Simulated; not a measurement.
# B3C2Y2, PBE: a self-consistent calculation at fixed positions

Program: an electronic-structure code (development build), plane waves with its own PAW datasets. The cell is strained, with displaced atoms. It was generated, and needn't be a real material.

## Input

Lengths are in Å, energies in eV and positions fractional. Keys for the starting density, mixing and convergence are left out.

```yaml
crystal:
  lattice:
    - [3.405707, -0.00234, -0.005922]
    - [1.707583, -6.911921, -0.003331]
    - [0.006315, -0.000195, -3.626968]
  atoms:
    - { symbol: B, position: [0.994464, 0.002039, 0.003318] }
    - { symbol: C, position: [0.112509, 0.787401, 0.99321] }
    - { symbol: C, position: [0.893936, 0.214086, 0.00807] }
    - { symbol: B, position: [0.204124, 0.566564, 0.990056] }
    - { symbol: B, position: [0.77822, 0.435, 0.006052] }
    - { symbol: "Y", position: [0.358507, 0.276326, 0.48943] }
    - { symbol: "Y", position: [0.654466, 0.725246, 0.495471] }
kpoints:
  mp_grid: { grid: [5, 3, 5], shift: [0.5, 0.5, 0.0] }
magnetization:
  spin_polarized: false
scf:
  occupations: { method: fermi_dirac }
  lower_state_search: "off"
hamiltonian:
  pseudopotentials: { kind: paw }
  xc: pbe
basis:
  ecutwfc: 420
```

## Result

- Free energy: -8670.4919 eV per cell, -1238.6417 eV per atom (its zero depends on the PAW datasets)
- Energy extrapolated to zero smearing: -8670.4452 eV per cell
- Valence electrons: 39
- k-points at the start of the run: 38
- Spin: not polarised

Electrons near each atom are the smooth valence density's integral over a sphere (radii in Å: B 1.15, C 1.06, Y 1.40). The spheres may overlap, only waves up to 11 Å⁻¹ are summed, and the values aren't ionic charges.

| Atom | Electrons |
|---|---|
| B 1 | 3.51 |
| C 2 | 4.24 |
| C 3 | 4.26 |
| B 4 | 3.29 |
| B 5 | 3.29 |
| Y 6 | 9.08 |
| Y 7 | 9.08 |

Long-wave Fourier components of the smooth valence density, as its integral over the cell times exp(-iG·r), in electrons:

| h k l | d, Å | Re | Im |
|---|---|---|---|
| 0 1 0 | 6.911 | -3.57 | 0.00 |
| 0 0 1 | 3.627 | -1.80 | -0.64 |
| 0 2 0 | 3.455 | -12.6 | 0.10 |
| 1 1 0 | 3.308 | -1.77 | 0.33 |
| 1 0 0 | 3.306 | -0.54 | 0.30 |
| 0 1 1 | 3.212 | 1.29 | -0.01 |
| 0 1 -1 | 3.211 | 2.33 | -0.06 |
| 1 2 0 | 2.740 | 5.85 | -0.40 |
| 1 -1 0 | 2.737 | 6.22 | -0.30 |
| 0 2 1 | 2.502 | 6.78 | 0.30 |
| 0 2 -1 | 2.502 | 6.70 | -0.47 |
| 1 1 1 | 2.448 | 9.68 | -0.06 |
| 1 0 1 | 2.447 | 9.10 | 0.01 |
| 1 1 -1 | 2.440 | 9.79 | -0.52 |

This state isn't known to be the ground state.
